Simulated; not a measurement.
# Bi2Zn6, r2SCAN: a self-consistent calculation at fixed positions

Program: an electronic-structure code (development build), plane waves with its own PAW datasets. The cell is a known structure type with other elements put in, then strained and with its atoms displaced. It was generated, and needn't be a real material.

## Input

Lengths are in Å, energies in eV and positions fractional. Keys for the starting density, mixing and convergence are left out.

```yaml
crystal:
  lattice:
    - [5.004626, 0.035086, 0.036282]
    - [0.035086, 4.983862, 0.027801]
    - [0.036282, 0.027801, 4.987177]
  atoms:
    - { symbol: Bi, position: [0.993295, 0.997237, 0.002701] }
    - { symbol: Bi, position: [0.486608, 0.524525, 0.50271] }
    - { symbol: Zn, position: [0.272073, 0.007807, 0.496251] }
    - { symbol: Zn, position: [0.485845, 0.761673, 0.000429] }
    - { symbol: Zn, position: [0.764145, 0.028332, 0.490885] }
    - { symbol: Zn, position: [0.519457, 0.240005, 0.004145] }
    - { symbol: Zn, position: [0.014271, 0.546136, 0.768331] }
    - { symbol: Zn, position: [0.983321, 0.514065, 0.239106] }
kpoints:
  mp_grid: { grid: [4, 4, 4], shift: [0.0, 0.0, 0.0] }
magnetization:
  spin_polarized: false
scf:
  occupations: { method: fermi_dirac }
  lower_state_search: "off"
hamiltonian:
  pseudopotentials: { kind: paw }
  xc: r2scan
basis:
  ecutwfc: 500
```

## Result

- Free energy: -44770.4616 eV per cell, -5596.3077 eV per atom (its zero depends on the PAW datasets)
- Energy extrapolated to zero smearing: -44770.4142 eV per cell
- Valence electrons: 102
- k-points at the start of the run: 36
- Spin: not polarised

Electrons near each atom are the smooth valence density's integral over a sphere (radii in Å: Bi 1.40, Zn 1.40). The spheres may overlap, only waves up to 11 Å⁻¹ are summed, and the values aren't ionic charges.

| Atom | Electrons |
|---|---|
| Bi 1 | 13.16 |
| Bi 2 | 13.08 |
| Zn 3 | 11.51 |
| Zn 4 | 11.57 |
| Zn 5 | 11.49 |
| Zn 6 | 11.50 |
| Zn 7 | 11.55 |
| Zn 8 | 11.51 |

Long-wave Fourier components of the smooth valence density, as its integral over the cell times exp(-iG·r), in electrons:

| h k l | d, Å | Re | Im |
|---|---|---|---|
| 1 0 0 | 5.004 | -0.46 | 0.07 |
| 0 0 1 | 4.987 | 1.93 | -1.18 |
| 0 1 0 | 4.983 | 1.85 | 3.50 |
| 1 0 1 | 3.558 | 4.52 | 1.31 |
| 1 1 0 | 3.556 | 2.18 | 2.98 |
| 0 1 1 | 3.544 | -2.32 | 0.49 |
| 1 0 -1 | 3.507 | 0.14 | 1.48 |
| 1 -1 0 | 3.507 | -4.65 | -1.14 |
| 0 1 -1 | 3.506 | 1.87 | 1.84 |
| 1 1 1 | 2.920 | -4.21 | 2.00 |
| 1 -1 1 | 2.872 | -2.57 | -1.68 |
| 1 1 -1 | 2.871 | 1.23 | 0.93 |
| 1 -1 -1 | 2.865 | -2.78 | -1.98 |
| 2 0 0 | 2.502 | 27.6 | 4.71 |

This state isn't known to be the ground state.
